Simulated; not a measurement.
# Se2TlNi2, PBE: a self-consistent calculation at fixed positions

Program: an electronic-structure code (development build), plane waves with its own PAW datasets. The cell is strained, with displaced atoms. It was generated, and needn't be a real material.

## Input

Lengths are in Å, energies in eV and positions fractional. Keys for the starting density, mixing and convergence are left out.

```yaml
crystal:
  lattice:
    - [0.005004, 3.925925, 0.144183]
    - [3.968222, 0.005004, -0.068099]
    - [2.104079, 1.71676, -6.962]
  atoms:
    - { symbol: Se, position: [0.376962, 0.331663, 0.291114] }
    - { symbol: Se, position: [0.642874, 0.65292, 0.69298] }
    - { symbol: Tl, position: [0.972472, 0.941367, 0.023288] }
    - { symbol: Ni, position: [0.764103, 0.221065, 0.498793] }
    - { symbol: Ni, position: [0.23966, 0.71894, 0.501129] }
kpoints:
  mp_grid: { grid: [5, 5, 3], shift: [0.5, 0.0, 0.5] }
magnetization:
  spin_polarized: false
scf:
  occupations: { method: fermi_dirac, width: 0.0859 }
  lower_state_search: "off"
hamiltonian:
  pseudopotentials: { kind: paw }
  xc: pbe
basis:
  ecutwfc: 420
```

## Result

- Free energy: -34062.8849 eV per cell, -6812.5770 eV per atom (its zero depends on the PAW datasets)
- Energy extrapolated to zero smearing: -34062.8166 eV per cell
- Valence electrons: 81
- k-points at the start of the run: 38
- Spin: not polarised

Electrons near each atom are the smooth valence density's integral over a sphere (radii in Å: Se 1.40, Tl 1.40, Ni 1.38). The spheres may overlap, only waves up to 11 Å⁻¹ are summed, and the values aren't ionic charges.

| Atom | Electrons |
|---|---|
| Se 1 | 15.08 |
| Se 2 | 15.14 |
| Tl 3 | 11.13 |
| Ni 4 | 17.67 |
| Ni 5 | 17.63 |

Long-wave Fourier components of the smooth valence density, as the integral over the cell of the density times exp(-iG·r), in electrons:

| h k l | d, Å | Re | Im |
|---|---|---|---|
| 0 0 1 | 6.983 | -31.7 | -2.10 |
| 0 1 1 | 3.850 | -7.63 | 0.31 |
| 1 0 0 | 3.846 | -5.91 | 2.48 |
| 0 1 0 | 3.782 | -5.41 | 2.36 |
| 1 0 1 | 3.704 | -6.01 | 0.40 |
| 0 0 2 | 3.492 | 17.4 | -4.23 |
| 1 0 -1 | 3.111 | 24.5 | 0.01 |
| 0 1 2 | 3.071 | 27.4 | 3.59 |
| 0 1 -1 | 2.970 | 27.1 | 3.38 |
| 1 0 2 | 2.897 | 28.9 | -0.03 |
| 1 1 1 | 2.794 | 0.81 | -1.42 |
| 1 -1 0 | 2.781 | 0.85 | 1.73 |
| 1 -1 -1 | 2.654 | 28.3 | -4.95 |
| 1 1 0 | 2.619 | 24.6 | 7.56 |

This state isn't known to be the ground state. Spin polarisation was switched off, and a magnetic state may lie much lower.
